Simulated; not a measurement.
# F6RhSn, PBE: a self-consistent calculation at fixed positions

Program: an electronic-structure code (development build), plane waves with its own PAW datasets. The cell is a known structure type with other elements put in, then strained and with its atoms displaced. It was generated, and needn't be a real material.

## Input

Lengths are in Å, energies in eV and positions fractional. Keys for the starting density, mixing and convergence are left out.

```yaml
crystal:
  lattice:
    - [5.203673, -0.039591, 0.024963]
    - [-2.636123, 4.569266, -0.012556]
    - [0.045106, -3.033054, 4.667022]
  atoms:
    - { symbol: F, position: [0.43344, 0.246186, 0.268346] }
    - { symbol: F, position: [0.045094, 0.457819, 0.232113] }
    - { symbol: F, position: [0.811248, 0.83206, 0.267668] }
    - { symbol: F, position: [0.571528, 0.778381, 0.760721] }
    - { symbol: F, position: [0.988192, 0.531112, 0.732615] }
    - { symbol: F, position: [0.165648, 0.168431, 0.777777] }
    - { symbol: Rh, position: [0.502558, 0.989871, 0.499736] }
    - { symbol: Sn, position: [0.007092, 0.005072, 0.967052] }
kpoints:
  mp_grid: { grid: [4, 5, 4], shift: [0.5, 0.0, 0.0] }
magnetization:
  spin_polarized: false
scf:
  occupations: { method: fermi_dirac }
  lower_state_search: "off"
hamiltonian:
  pseudopotentials: { kind: paw }
  xc: pbe
basis:
  ecutwfc: 420
```

## Result

- Free energy: -17271.8467 eV per cell, -2158.9808 eV per atom (its zero depends on the PAW datasets)
- Energy extrapolated to zero smearing: -17271.7406 eV per cell
- Valence electrons: 73
- k-points at the start of the run: 40
- Spin: not polarised

Electrons near each atom are the smooth valence density's integral over a sphere (radii in Å: F 0.96, Rh 1.40, Sn 1.40). The spheres may overlap, only waves up to 11 Å⁻¹ are summed, and the values aren't ionic charges.

| Atom | Electrons |
|---|---|
| F 1 | 6.63 |
| F 2 | 6.68 |
| F 3 | 6.61 |
| F 4 | 6.69 |
| F 5 | 6.63 |
| F 6 | 6.95 |
| Rh 7 | 15.47 |
| Sn 8 | 13.41 |

Long-wave Fourier components of the smooth valence density, as its integral over the cell times exp(-iG·r), in electrons:

| h k l | d, Å | Re | Im |
|---|---|---|---|
| 0 0 1 | 4.667 | -3.21 | 2.00 |
| 0 1 -1 | 4.326 | 1.34 | -4.70 |
| 1 -1 0 | 4.314 | 2.13 | 3.69 |
| 1 0 0 | 4.284 | 3.31 | -0.92 |
| 1 -1 1 | 3.827 | 15.9 | 0.95 |
| 0 1 0 | 3.814 | 17.1 | -0.04 |
| 1 0 -1 | 3.764 | 18.3 | -4.87 |
| 0 1 -2 | 2.774 | 19.6 | -6.29 |
| 1 0 1 | 2.771 | 20.8 | 0.86 |
| 1 -1 -1 | 2.762 | 22.5 | -0.01 |
| 1 -2 1 | 2.638 | 4.21 | 1.32 |
| 1 1 -1 | 2.603 | -0.01 | -3.43 |
| 2 -1 0 | 2.602 | 5.34 | 0.90 |
| 1 -1 2 | 2.393 | -5.72 | 6.26 |

This state isn't known to be the ground state.
